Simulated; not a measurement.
# O8K4Mn4, PBE +U: a self-consistent calculation at fixed positions

Program: an electronic-structure code (development build), plane waves with its own PAW datasets. The cell is a known structure type with other elements put in, at an estimated volume. It was generated, and needn't be a real material.

## Input

Lengths are in Å, energies in eV and positions fractional. Keys for the starting density, mixing and convergence are left out.

```yaml
crystal:
  lattice:
    - [3.91185157, 3.91185157, 0.0]
    - [3.91185157, -3.91185157, 0.0]
    - [0.0, 0.0, 8.11727224]
  atoms:
    - { symbol: O, position: [0.0, 0.75, 0.0] }
    - { symbol: O, position: [0.5, 0.25, 0.0] }
    - { symbol: O, position: [0.0, 0.25, 0.0] }
    - { symbol: O, position: [0.5, 0.75, 0.0] }
    - { symbol: K, position: [0.25, 0.0, 0.6598] }
    - { symbol: K, position: [0.75, 0.5, 0.6598] }
    - { symbol: K, position: [0.25, 0.5, 0.3402] }
    - { symbol: K, position: [0.75, 0.0, 0.3402] }
    - { symbol: Mn, position: [0.25, 0.0, 0.0768] }
    - { symbol: Mn, position: [0.75, 0.5, 0.0768] }
    - { symbol: Mn, position: [0.25, 0.5, 0.9232] }
    - { symbol: Mn, position: [0.75, 0.0, 0.9232] }
    - { symbol: O, position: [0.25, 0.0, 0.3188] }
    - { symbol: O, position: [0.75, 0.5, 0.3188] }
    - { symbol: O, position: [0.25, 0.5, 0.6812] }
    - { symbol: O, position: [0.75, 0.0, 0.6812] }
kpoints:
  mp_grid: { grid: [3, 3, 3], shift: [0.5, 0.5, 0.5] }
magnetization:
  spin_polarized: true
scf:
  occupations: { method: cold, width: 0.1558 }
hamiltonian:
  pseudopotentials: { kind: paw }
  xc: pbe
  hubbard:
    projectors: all-electron-ortho-atomic
    sites: [{ species: Mn, l: d, u_eff: 6.52 }]
total_charge: -1
basis:
  ecutwfc: 420
```

## Result

- Free energy: -26272.6975 eV per cell, -1642.0436 eV per atom (its zero depends on the PAW datasets)
- Energy extrapolated to zero smearing: -26272.6951 eV per cell
- Valence electrons: 145
- k-points at the start of the run: 6
- Spin: collinear
- Total spin moment of the cell: about 17.0 μB

Electrons near each atom are the smooth valence density's integral over a sphere (radii in Å: O 0.95, K 1.40, Mn 1.40). The spheres may overlap, only waves up to 11 Å⁻¹ are summed, and the values aren't ionic charges. The spin moments are the program's own, from other spheres that don't overlap.

| Atom | Electrons | Spin moment, μB |
|---|---|---|
| O 1 | 5.73 | -0.13 |
| O 2 | 5.73 | -0.13 |
| O 3 | 5.73 | -0.13 |
| O 4 | 5.73 | -0.13 |
| K 5 | 7.90 | 0.00 |
| K 6 | 7.90 | 0.00 |
| K 7 | 7.90 | 0.00 |
| K 8 | 7.90 | 0.00 |
| Mn 9 | 14.66 | 3.83 |
| Mn 10 | 14.66 | 3.83 |
| Mn 11 | 14.66 | 3.83 |
| Mn 12 | 14.66 | 3.83 |
| O 13 | 5.58 | -0.19 |
| O 14 | 5.58 | -0.19 |
| O 15 | 5.58 | -0.19 |
| O 16 | 5.58 | -0.19 |

Long-wave Fourier components of the smooth valence density, as its integral over the cell times exp(-iG·r), in electrons:

| h k l | d, Å | Re | Im |
|---|---|---|---|
| 0 0 1 | 8.117 | 45.5 | 0.00 |
| 0 0 2 | 4.059 | 23.1 | 0.00 |
| 1 -1 1 | 3.524 | -19.6 | 0.00 |
| 1 -1 -1 | 3.524 | 19.6 | 0.00 |
| 1 1 1 | 3.524 | -19.6 | 0.00 |
| 1 1 -1 | 3.524 | 19.6 | 0.00 |
| 1 1 2 | 2.817 | -36.6 | 0.00 |
| 1 1 -2 | 2.817 | 36.6 | 0.00 |
| 1 -1 2 | 2.817 | -36.6 | 0.00 |
| 1 -1 -2 | 2.817 | 36.6 | 0.00 |
| 0 2 0 | 2.766 | 57.8 | 0.00 |
| 2 0 0 | 2.766 | -57.8 | 0.00 |
| 0 0 3 | 2.706 | 56.3 | 0.00 |
| 0 2 1 | 2.618 | 0.73 | 0.00 |

This state isn't known to be the ground state.
